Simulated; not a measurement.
# LaI2, a composed functional: a self-consistent calculation at fixed positions

Program: an electronic-structure code (development build), plane waves with its own PAW datasets. The cell is strained, with displaced atoms. It was generated, and needn't be a real material.

## Input

Lengths are in Å, energies in eV and positions fractional. Keys for the starting density, mixing and convergence are left out.

```yaml
crystal:
  lattice:
    - [0.051218, 3.92524, 0.001603]
    - [3.843076, 0.051218, -0.009399]
    - [1.963886, 1.985375, -6.85523]
  atoms:
    - { symbol: La, position: [0.001771, 0.929191, 0.028976] }
    - { symbol: I, position: [0.361228, 0.388042, 0.280754] }
    - { symbol: I, position: [0.638558, 0.584797, 0.730124] }
kpoints:
  mp_grid: { grid: [3, 3, 2], shift: [0, 0, 0] }
magnetization:
  spin_polarized: false
scf:
  occupations: { method: fermi_dirac }
hamiltonian:
  pseudopotentials: { kind: paw }
  xc:
    exchange: pbe
    correlation: pbe
    exx: { coeff: 0.372, omega: 0.329 }
basis:
  ecutwfc: 420
```

## Result

The hybrid ran on the mesh above. Its free energy and density were then corrected to a 5×5×3 mesh, by adding the change that a PBE run showed between the two meshes.

- Free energy: -21300.8649 eV per cell, -7100.2883 eV per atom (its zero depends on the PAW datasets)
- Valence electrons: 45
- k-points at the start of the run: 10
- Spin: not polarised

Electrons near each atom are the smooth valence density's integral over a sphere (radii in Å: La 1.40, I 1.40). The spheres may overlap, only waves up to 11 Å⁻¹ are summed, and the values aren't ionic charges.

| Atom | Electrons |
|---|---|
| La 1 | 8.19 |
| I 2 | 15.22 |
| I 3 | 15.16 |

Long-wave Fourier components of the smooth valence density, as its integral over the cell times exp(-iG·r), in electrons:

| h k l | d, Å | Re | Im |
|---|---|---|---|
| 0 0 1 | 6.851 | 3.76 | -1.38 |
| 1 0 0 | 3.773 | -10.0 | -0.07 |
| 1 0 1 | 3.772 | -10.4 | -0.54 |
| 0 1 1 | 3.704 | -5.41 | 0.87 |
| 0 1 0 | 3.695 | -14.5 | 0.66 |
| 0 0 2 | 3.426 | -16.7 | -0.36 |
| 1 0 -1 | 2.978 | 21.2 | 1.28 |
| 1 0 2 | 2.975 | 20.7 | -2.61 |
| 0 1 2 | 2.947 | 22.9 | 0.62 |
| 0 1 -1 | 2.933 | 16.8 | 3.86 |
| 1 1 1 | 2.782 | 21.5 | 1.78 |
| 1 -1 0 | 2.710 | 20.5 | -2.89 |
| 1 1 2 | 2.580 | -3.89 | 0.07 |
| 1 1 0 | 2.575 | 4.01 | 1.32 |

This state isn't known to be the ground state.
